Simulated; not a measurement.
# NbF6Li2, PBE: a self-consistent calculation at fixed positions

Program: an electronic-structure code (development build), plane waves with its own PAW datasets. The cell is disordered. It was generated, and needn't be a real material.

## Input

Lengths are in Å, energies in eV and positions fractional. Keys for the starting density, mixing and convergence are left out.

```yaml
crystal:
  lattice:
    - [4.109101, 0.815134, -0.20598]
    - [0.140652, 4.839358, -0.311778]
    - [0.742365, 0.278288, 5.271627]
  atoms:
    - { symbol: Nb, position: [0.360441, 0.151865, 0.492313] }
    - { symbol: F, position: [0.948479, 0.836559, 0.080804] }
    - { symbol: F, position: [0.083929, 0.465796, 0.11089] }
    - { symbol: F, position: [0.013867, 0.69904, 0.37679] }
    - { symbol: F, position: [0.534253, 0.961562, 0.902787] }
    - { symbol: F, position: [0.872033, 0.187823, 0.193299] }
    - { symbol: F, position: [0.21068, 0.706879, 0.650196] }
    - { symbol: Li, position: [0.534227, 0.619611, 0.194286] }
    - { symbol: Li, position: [0.741047, 0.538581, 0.701757] }
kpoints:
  mp_grid: { grid: [5, 4, 4], shift: [0.0, 0.5, 0.0] }
magnetization:
  spin_polarized: false
scf:
  occupations: { method: fermi_dirac }
  lower_state_search: "off"
hamiltonian:
  pseudopotentials: { kind: paw }
  xc: pbe
basis:
  ecutwfc: 420
```

## Result

- Free energy: -9798.2391 eV per cell, -1088.6932 eV per atom (its zero depends on the PAW datasets)
- Energy extrapolated to zero smearing: -9798.0546 eV per cell
- Valence electrons: 61
- k-points at the start of the run: 40
- Spin: not polarised

Electrons near each atom are the smooth valence density's integral over a sphere (radii in Å: Nb 1.40, F 0.96, Li 1.40). The spheres may overlap, only waves up to 11 Å⁻¹ are summed, and the values aren't ionic charges.

| Atom | Electrons |
|---|---|
| Nb 1 | 10.74 |
| F 2 | 6.62 |
| F 3 | 6.67 |
| F 4 | 6.70 |
| F 5 | 6.62 |
| F 6 | 6.61 |
| F 7 | 6.64 |
| Li 8 | 2.69 |
| Li 9 | 2.63 |

Long-wave Fourier components of the smooth valence density, as its integral over the cell times exp(-iG·r), in electrons:

| h k l | d, Å | Re | Im |
|---|---|---|---|
| 0 0 1 | 5.303 | -0.06 | -9.22 |
| 0 1 0 | 4.724 | 3.70 | 6.19 |
| 1 0 0 | 4.065 | 9.19 | -5.99 |
| 0 1 -1 | 3.582 | 6.10 | -0.57 |
| 1 1 0 | 3.499 | -7.93 | 10.8 |
| 0 1 1 | 3.475 | -2.82 | 4.77 |
| 1 0 1 | 3.398 | 9.24 | -3.09 |
| 1 0 -1 | 3.078 | -0.42 | 23.1 |
| 1 1 1 | 3.013 | 3.17 | -2.16 |
| 1 1 -1 | 2.837 | -4.15 | 0.65 |
| 1 -1 0 | 2.784 | -10.4 | -4.10 |
| 0 0 2 | 2.651 | 3.27 | -8.92 |
| 1 -1 1 | 2.560 | 1.70 | 8.75 |
| 1 -1 -1 | 2.380 | -2.80 | 15.2 |

This state isn't known to be the ground state.
